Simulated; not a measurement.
# GaSe, PBE: a self-consistent calculation at fixed positions

Program: an electronic-structure code (development build), plane waves with its own PAW datasets. The cell is a known structure type with other elements put in, then strained and with its atoms displaced. It was generated, and needn't be a real material.

## Input

Lengths are in Å, energies in eV and positions fractional. Keys for the starting density, mixing and convergence are left out.

```yaml
crystal:
  lattice:
    - [0.012731, 2.615855, 2.543668]
    - [2.62178, -0.037463, 2.593862]
    - [2.591794, 2.636063, -0.007478]
  atoms:
    - { symbol: Ga, position: [0.964102, 0.087178, 0.994005] }
    - { symbol: Se, position: [0.479063, 0.466955, 0.549037] }
kpoints:
  mp_grid: { grid: [6, 6, 6], shift: [0.0, 0.5, 0.5] }
magnetization:
  spin_polarized: false
scf:
  occupations: { method: fermi_dirac }
  lower_state_search: "off"
hamiltonian:
  pseudopotentials: { kind: paw }
  xc: pbe
basis:
  ecutwfc: 420
```

## Result

- Free energy: -9252.2821 eV per cell, -4626.1410 eV per atom (its zero depends on the PAW datasets)
- Energy extrapolated to zero smearing: -9252.2732 eV per cell
- Valence electrons: 29
- k-points at the start of the run: 108
- Spin: not polarised

Electrons near each atom are the smooth valence density's integral over a sphere (radii in Å: Ga 1.40, Se 1.40). The spheres may overlap, only waves up to 11 Å⁻¹ are summed, and the values aren't ionic charges.

| Atom | Electrons |
|---|---|
| Ga 1 | 12.26 |
| Se 2 | 15.28 |

Long-wave Fourier components of the smooth valence density, as its integral over the cell times exp(-iG·r), in electrons:

| h k l | d, Å | Re | Im |
|---|---|---|---|
| 0 1 0 | 3.054 | -2.95 | -7.02 |
| 0 0 1 | 3.007 | -1.33 | 3.65 |
| 1 1 1 | 2.996 | -2.18 | -2.88 |
| 1 0 0 | 2.976 | -1.95 | 0.60 |
| 1 0 1 | 2.644 | 18.0 | 0.42 |
| 0 1 1 | 2.600 | 17.1 | -5.05 |
| 1 1 0 | 2.572 | 17.1 | 0.66 |
| 0 1 -1 | 1.864 | 11.7 | -0.07 |
| 1 -1 0 | 1.860 | 11.9 | 4.03 |
| 1 1 2 | 1.848 | 13.2 | -3.55 |
| 1 2 1 | 1.844 | 11.3 | -3.12 |
| 2 1 1 | 1.824 | 13.4 | 0.76 |
| 1 0 -1 | 1.814 | 12.6 | 4.17 |
| 1 -1 1 | 1.603 | -1.69 | 6.47 |

This state isn't known to be the ground state.
